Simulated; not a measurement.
# Sn6Ge2, a composed functional: a self-consistent calculation at fixed positions

Program: an electronic-structure code (development build), plane waves with its own PAW datasets. The cell is a known structure type with other elements put in, at an estimated volume, with no exact symmetry. It was generated, and needn't be a real material.

## Input

Lengths are in Å, energies in eV and positions fractional. Keys for the starting density, mixing and convergence are left out.

```yaml
crystal:
  lattice:
    - [5.58907938, -0.01328926, 0.01545974]
    - [-0.01328926, 5.6042374, -0.01153653]
    - [0.01545974, -0.01153653, 5.59798328]
  atoms:
    - { symbol: Sn, position: [0.257243, 0.007375, 0.500955] }
    - { symbol: Sn, position: [0.506661, 0.726776, 0.983646] }
    - { symbol: Sn, position: [0.736008, 4.7e-05, 0.515047] }
    - { symbol: Sn, position: [0.509174, 0.248527, 0.0118] }
    - { symbol: Sn, position: [0.007082, 0.492446, 0.743734] }
    - { symbol: Sn, position: [0.007462, 0.495852, 0.232777] }
    - { symbol: Ge, position: [0.988984, 0.976595, 0.004492] }
    - { symbol: Ge, position: [0.510258, 0.496113, 0.505441] }
kpoints:
  mp_grid: { grid: [3, 3, 3], shift: [0.5, 0.5, 0.5] }
magnetization:
  spin_polarized: false
scf:
  occupations: { method: fermi_dirac }
  lower_state_search: "off"
hamiltonian:
  pseudopotentials: { kind: paw }
  xc: { exchange: { b88: 0.65, rpw86: 0.35 }, correlation: pbe }
basis:
  ecutwfc: 420
```

## Result

- Free energy: -44947.9888 eV per cell, -5618.4986 eV per atom (its zero depends on the PAW datasets)
- Energy extrapolated to zero smearing: -44947.8934 eV per cell
- Valence electrons: 112
- k-points at the start of the run: 14
- Spin: not polarised

Electrons near each atom are the smooth valence density's integral over a sphere (radii in Å: Sn 1.40, Ge 1.40). The spheres may overlap, only waves up to 11 Å⁻¹ are summed, and the values aren't ionic charges.

| Atom | Electrons |
|---|---|
| Sn 1 | 12.32 |
| Sn 2 | 12.33 |
| Sn 3 | 12.33 |
| Sn 4 | 12.34 |
| Sn 5 | 12.33 |
| Sn 6 | 12.32 |
| Ge 7 | 12.75 |
| Ge 8 | 12.79 |

Long-wave Fourier components of the smooth valence density, as its integral over the cell times exp(-iG·r), in electrons:

| h k l | d, Å | Re | Im |
|---|---|---|---|
| 0 1 0 | 5.604 | -1.71 | -0.01 |
| 0 0 1 | 5.598 | 0.76 | 1.63 |
| 1 0 0 | 5.589 | -1.55 | 1.71 |
| 0 1 -1 | 3.969 | 1.57 | 2.10 |
| 1 -1 0 | 3.967 | 2.51 | -0.38 |
| 1 0 1 | 3.966 | 3.33 | 0.07 |
| 0 1 1 | 3.952 | -1.35 | 2.32 |
| 1 1 0 | 3.948 | 1.68 | 2.15 |
| 1 0 -1 | 3.944 | 5.13 | 2.06 |
| 1 -1 1 | 3.247 | -1.24 | 0.24 |
| 1 1 1 | 3.228 | 3.08 | 2.68 |
| 1 -1 -1 | 3.226 | 3.63 | -0.10 |
| 1 1 -1 | 3.225 | 0.99 | 2.66 |
| 0 2 0 | 2.802 | 33.8 | 1.22 |

This state isn't known to be the ground state.
